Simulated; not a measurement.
# Ag4Hg2S4, a composed functional: a self-consistent calculation at fixed positions

Program: an electronic-structure code (development build), plane waves with its own PAW datasets. The cell is a slab in vacuum. It was generated, and needn't be a real material.

## Input

Lengths are in Å, energies in eV and positions fractional. Keys for the starting density, mixing and convergence are left out.

```yaml
crystal:
  lattice:
    - [7.889255, 0.0, 0.0]
    - [0.007251, 6.574159, 0.0]
    - [0.0, 0.0, 16.67747]
  atoms:
    - { symbol: Ag, position: [0.170664, 0.402686, 0.036712] }
    - { symbol: Ag, position: [0.680921, 0.919224, 0.191618] }
    - { symbol: Ag, position: [0.852946, 0.416781, 0.20701] }
    - { symbol: Ag, position: [0.364592, 0.866583, 0.032193] }
    - { symbol: Hg, position: [0.023457, 0.889564, 0.107946] }
    - { symbol: Hg, position: [0.481202, 0.401289, 0.113071] }
    - { symbol: S, position: [0.352694, 0.075014, 0.171295] }
    - { symbol: S, position: [0.857857, 0.213327, 0.072224] }
    - { symbol: S, position: [0.642342, 0.73028, 0.077114] }
    - { symbol: S, position: [0.136197, 0.552955, 0.169905] }
kpoints:
  mp_grid: { grid: [3, 3, 1], shift: [0.0, 0.0, 0.0] }
magnetization:
  spin_polarized: false
scf:
  occupations: { method: fermi_dirac, width: 0.0206 }
  lower_state_search: "off"
hamiltonian:
  pseudopotentials: { kind: paw }
  xc: { exchange: { b88: 0.73, rpw86: 0.27 }, correlation: pbe }
basis:
  ecutwfc: 420
```

## Result

- Free energy: -61826.9356 eV per cell, -6182.6936 eV per atom (its zero depends on the PAW datasets)
- Energy extrapolated to zero smearing: -61826.9355 eV per cell
- Valence electrons: 140
- k-points at the start of the run: 5
- Spin: not polarised

Electrons near each atom are the smooth valence density's integral over a sphere (radii in Å: Ag 1.40, Hg 1.40, S 1.32). The spheres may overlap, only waves up to 11 Å⁻¹ are summed, and the values aren't ionic charges.

| Atom | Electrons |
|---|---|
| Ag 1 | 17.93 |
| Ag 2 | 17.98 |
| Ag 3 | 17.90 |
| Ag 4 | 17.91 |
| Hg 5 | 18.48 |
| Hg 6 | 18.50 |
| S 7 | 5.10 |
| S 8 | 5.11 |
| S 9 | 5.28 |
| S 10 | 5.21 |

Long-wave Fourier components of the smooth valence density, as its integral over the cell times exp(-iG·r), in electrons:

| h k l | d, Å | Re | Im |
|---|---|---|---|
| 0 0 1 | 16.677 | 94.5 | -84.3 |
| 0 0 2 | 8.339 | 11.1 | -90.8 |
| 1 0 0 | 7.889 | 0.23 | -3.52 |
| 1 0 1 | 7.132 | 12.8 | -21.0 |
| 1 0 -1 | 7.132 | -17.7 | -15.9 |
| 0 1 0 | 6.574 | -2.97 | 3.18 |
| 0 1 1 | 6.116 | -1.17 | 6.38 |
| 0 1 -1 | 6.116 | -0.85 | 2.23 |
| 1 0 2 | 5.731 | -4.50 | -39.0 |
| 1 0 -2 | 5.731 | -6.04 | -39.9 |
| 0 0 3 | 5.559 | -25.3 | -39.8 |
| 0 1 2 | 5.163 | 3.01 | 5.01 |
| 0 1 -2 | 5.163 | -1.59 | 4.69 |
| 1 1 0 | 5.053 | -6.05 | 1.35 |

This state isn't known to be the ground state.
